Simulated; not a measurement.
# Se4Yb2ErO4Bi2Cl, PBE: a self-consistent calculation at fixed positions

Program: an electronic-structure code (development build), plane waves with its own PAW datasets. The cell is a stack of two films. It was generated, and needn't be a real material.

## Input

Lengths are in Å, energies in eV and positions fractional. Keys for the starting density, mixing and convergence are left out.

```yaml
crystal:
  lattice:
    - [4.022453, 0.02785, -0.042105]
    - [0.02785, 3.858527, 0.015651]
    - [-0.185707, 0.06903, 17.92676]
  atoms:
    - { symbol: Se, position: [0.858515, 0.139663, 0.427258] }
    - { symbol: Se, position: [0.346276, 0.711484, 0.439062] }
    - { symbol: Se, position: [0.376635, 0.24887, 0.259023] }
    - { symbol: Se, position: [0.853428, 0.695418, 0.117059] }
    - { symbol: Yb, position: [0.304555, 0.222049, 0.056728] }
    - { symbol: Yb, position: [0.850494, 0.705862, 0.327752] }
    - { symbol: Er, position: [0.092917, 0.828975, 0.719973] }
    - { symbol: O, position: [0.491446, 0.867523, 0.634247] }
    - { symbol: O, position: [0.071559, 0.306176, 0.619353] }
    - { symbol: O, position: [0.641458, 0.761766, 0.772016] }
    - { symbol: O, position: [0.145438, 0.336735, 0.771162] }
    - { symbol: Bi, position: [0.616779, 0.278658, 0.572844] }
    - { symbol: Bi, position: [0.586642, 0.313366, 0.830949] }
    - { symbol: Cl, position: [0.090912, 0.887781, 0.954194] }
kpoints:
  mp_grid: { grid: [5, 5, 1], shift: [0.0, 0.5, 0.0] }
magnetization:
  spin_polarized: false
scf:
  occupations: { method: fermi_dirac }
  lower_state_search: "off"
hamiltonian:
  pseudopotentials: { kind: paw }
  xc: pbe
basis:
  ecutwfc: 420
```

## Result

- Free energy: -89701.8085 eV per cell, -6407.2720 eV per atom (its zero depends on the PAW datasets)
- Energy extrapolated to zero smearing: -89701.3423 eV per cell
- Valence electrons: 195
- k-points at the start of the run: 13
- Spin: not polarised

Electrons near each atom are the smooth valence density's integral over a sphere (radii in Å: Se 1.40, Yb 1.40, Er 1.40, O 0.95, Bi 1.40, Cl 1.28). The spheres may overlap, only waves up to 11 Å⁻¹ are summed, and the values aren't ionic charges.

| Atom | Electrons |
|---|---|
| Se 1 | 15.21 |
| Se 2 | 15.05 |
| Se 3 | 14.92 |
| Se 4 | 14.99 |
| Yb 5 | 22.05 |
| Yb 6 | 22.19 |
| Er 7 | 20.33 |
| O 8 | 5.69 |
| O 9 | 5.68 |
| O 10 | 5.79 |
| O 11 | 5.79 |
| Bi 12 | 13.05 |
| Bi 13 | 12.93 |
| Cl 14 | 6.29 |

Long-wave Fourier components of the smooth valence density, as its integral over the cell times exp(-iG·r), in electrons:

| h k l | d, Å | Re | Im |
|---|---|---|---|
| 0 0 1 | 17.923 | -17.2 | -5.64 |
| 0 0 2 | 8.962 | -13.1 | 1.12 |
| 0 0 3 | 5.974 | 19.9 | -43.8 |
| 0 0 4 | 4.481 | -1.53 | -25.7 |
| 1 0 0 | 4.021 | 5.84 | -4.58 |
| 1 0 -1 | 3.942 | -11.5 | -16.1 |
| 1 0 1 | 3.906 | 8.21 | -18.0 |
| 0 1 0 | 3.858 | 4.38 | 0.24 |
| 0 1 1 | 3.778 | -0.07 | -5.54 |
| 0 1 -1 | 3.765 | -3.17 | -20.6 |
| 1 0 -2 | 3.698 | 6.90 | -7.49 |
| 1 0 2 | 3.641 | -26.9 | -3.60 |
| 0 0 5 | 3.585 | -5.92 | -15.9 |
| 0 1 2 | 3.554 | -6.06 | -23.3 |

This state isn't known to be the ground state.
